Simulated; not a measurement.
# La2P2B2, r2SCAN: a self-consistent calculation at fixed positions

Program: an electronic-structure code (development build), plane waves with its own PAW datasets. The cell is a known structure type with other elements put in, then strained and with its atoms displaced. It was generated, and needn't be a real material.

## Input

Lengths are in Å, energies in eV and positions fractional. Keys for the starting density, mixing and convergence are left out.

```yaml
crystal:
  lattice:
    - [4.184015, -0.088582, 0.070849]
    - [-2.168721, 3.679926, -0.039497]
    - [0.129575, -0.0086, 7.774442]
  atoms:
    - { symbol: La, position: [0.022235, 0.033725, 0.012177] }
    - { symbol: La, position: [0.970922, 0.994409, 0.517368] }
    - { symbol: P, position: [0.316901, 0.64812, 0.258524] }
    - { symbol: P, position: [0.691578, 0.350217, 0.750948] }
    - { symbol: B, position: [0.314636, 0.684806, 0.788883] }
    - { symbol: B, position: [0.673794, 0.356159, 0.268796] }
kpoints:
  mp_grid: { grid: [5, 5, 3], shift: [0.0, 0.0, 0.0] }
magnetization:
  spin_polarized: false
scf:
  occupations: { method: fermi_dirac }
  lower_state_search: "off"
hamiltonian:
  pseudopotentials: { kind: paw }
  xc: r2scan
basis:
  ecutwfc: 500
```

## Result

- Free energy: -14362.5157 eV per cell, -2393.7526 eV per atom (its zero depends on the PAW datasets)
- Energy extrapolated to zero smearing: -14362.4565 eV per cell
- Valence electrons: 38
- k-points at the start of the run: 38
- Spin: not polarised

Electrons near each atom are the smooth valence density's integral over a sphere (radii in Å: La 1.40, P 1.39, B 1.15). The spheres may overlap, only waves up to 11 Å⁻¹ are summed, and the values aren't ionic charges.

| Atom | Electrons |
|---|---|
| La 1 | 8.22 |
| La 2 | 8.21 |
| P 3 | 4.49 |
| P 4 | 4.52 |
| B 5 | 2.39 |
| B 6 | 2.36 |

Long-wave Fourier components of the smooth valence density, as its integral over the cell times exp(-iG·r), in electrons:

| h k l | d, Å | Re | Im |
|---|---|---|---|
| 0 0 1 | 7.771 | 0.17 | 0.24 |
| 0 0 2 | 3.886 | 2.57 | -0.49 |
| 1 -1 0 | 3.691 | 6.07 | 0.95 |
| 0 1 0 | 3.633 | 5.63 | -0.73 |
| 1 0 0 | 3.559 | 6.76 | 0.22 |
| 1 -1 1 | 3.374 | 1.12 | -0.39 |
| 1 -1 -1 | 3.296 | -1.22 | 0.39 |
| 0 1 -1 | 3.293 | -0.82 | -1.26 |
| 0 1 1 | 3.290 | 0.69 | -0.21 |
| 1 0 1 | 3.270 | -1.35 | -1.52 |
| 1 0 -1 | 3.202 | 1.31 | -2.20 |
| 1 -1 2 | 2.717 | 8.75 | -0.82 |
| 1 0 2 | 2.662 | 8.34 | -1.51 |
| 0 1 -2 | 2.655 | 9.02 | 1.03 |

This state isn't known to be the ground state.
